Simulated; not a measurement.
# Ti11Si4B8, r2SCAN: a self-consistent calculation at fixed positions

Program: an electronic-structure code (development build), plane waves with its own PAW datasets. The cell is a crystal's, with a point defect. It was generated, and needn't be a real material.

## Input

Lengths are in Å, energies in eV and positions fractional. Keys for the starting density, mixing and convergence are left out.

```yaml
crystal:
  lattice:
    - [4.656931, 2.642464, -0.115242]
    - [-1.598918, 2.723192, -0.025755]
    - [-0.257902, -0.320321, 17.892233]
  atoms:
    - { symbol: Ti, position: [0.989466, 0.970253, 0.990945] }
    - { symbol: Ti, position: [0.486701, 0.50668, 0.005362] }
    - { symbol: Ti, position: [0.991836, 0.99976, 0.499352] }
    - { symbol: Ti, position: [0.465552, 0.487026, 0.481571] }
    - { symbol: Ti, position: [0.853674, 0.547029, 0.128162] }
    - { symbol: Ti, position: [0.158243, 0.566114, 0.624763] }
    - { symbol: Ti, position: [0.690157, 0.974342, 0.631771] }
    - { symbol: Ti, position: [0.346332, 0.950062, 0.353199] }
    - { symbol: Ti, position: [0.854016, 0.4346, 0.357807] }
    - { symbol: Ti, position: [0.170415, 0.466, 0.85305] }
    - { symbol: Ti, position: [0.633121, 0.03067, 0.868744] }
    - { symbol: Si, position: [0.001943, 0.964866, 0.251953] }
    - { symbol: Si, position: [0.519529, 0.477703, 0.252699] }
    - { symbol: Si, position: [0.968372, 0.984654, 0.747109] }
    - { symbol: Si, position: [0.485945, 0.50045, 0.761538] }
    - { symbol: B, position: [0.155323, 0.449703, 0.067846] }
    - { symbol: B, position: [0.678211, 0.003364, 0.064956] }
    - { symbol: B, position: [0.324894, 0.030093, 0.564079] }
    - { symbol: B, position: [0.808107, 0.452956, 0.560069] }
    - { symbol: B, position: [0.155804, 0.569069, 0.414423] }
    - { symbol: B, position: [0.657107, 0.990155, 0.424292] }
    - { symbol: B, position: [0.367532, 0.940167, 0.931247] }
    - { symbol: B, position: [0.820753, 0.506458, 0.918577] }
kpoints:
  mp_grid: { grid: [4, 6, 1], shift: [0.0, 0.5, 0.0] }
magnetization:
  spin_polarized: false
scf:
  occupations: { method: fermi_dirac }
  lower_state_search: "off"
hamiltonian:
  pseudopotentials: { kind: paw }
  xc: r2scan
basis:
  ecutwfc: 500
```

## Result

- Free energy: -31356.7959 eV per cell, -1363.3390 eV per atom (its zero depends on the PAW datasets)
- Energy extrapolated to zero smearing: -31356.5735 eV per cell
- Valence electrons: 172
- k-points at the start of the run: 12
- Spin: not polarised

Electrons near each atom are the smooth valence density's integral over a sphere (radii in Å: Ti 1.40, Si 1.40, B 1.15). The spheres may overlap, only waves up to 11 Å⁻¹ are summed, and the values aren't ionic charges.

| Atom | Electrons |
|---|---|
| Ti 1 | 11.39 |
| Ti 2 | 11.57 |
| Ti 3 | 11.52 |
| Ti 4 | 11.53 |
| Ti 5 | 11.29 |
| Ti 6 | 11.20 |
| Ti 7 | 11.16 |
| Ti 8 | 11.51 |
| Ti 9 | 11.45 |
| Ti 10 | 11.13 |
| Ti 11 | 11.75 |
| Si 12 | 3.27 |
| Si 13 | 3.11 |
| Si 14 | 3.28 |
| Si 15 | 3.30 |
| B 16 | 2.80 |
| B 17 | 3.06 |
| B 18 | 3.14 |
| B 19 | 3.18 |
| B 20 | 3.39 |
| B 21 | 3.18 |
| B 22 | 3.30 |
| B 23 | 3.19 |

Long-wave Fourier components of the smooth valence density, as its integral over the cell times exp(-iG·r), in electrons:

| h k l | d, Å | Re | Im |
|---|---|---|---|
| 0 0 1 | 17.878 | -7.38 | 6.51 |
| 0 0 2 | 8.939 | 33.9 | 15.1 |
| 0 0 3 | 5.959 | 9.15 | 5.54 |
| 1 0 0 | 5.350 | 6.00 | 6.73 |
| 1 0 -1 | 5.187 | -5.10 | 9.63 |
| 1 0 1 | 5.066 | 5.30 | 3.51 |
| 1 0 -2 | 4.681 | -10.3 | 9.63 |
| 1 0 2 | 4.506 | 8.93 | -10.5 |
| 0 0 4 | 4.470 | -20.4 | -9.15 |
| 1 0 -3 | 4.069 | -5.73 | -1.32 |
| 1 0 3 | 3.898 | 0.31 | -2.12 |
| 0 0 5 | 3.576 | 3.71 | -8.12 |
| 1 0 -4 | 3.505 | 0.67 | -6.50 |
| 1 0 4 | 3.360 | -8.97 | -9.56 |

This state isn't known to be the ground state.
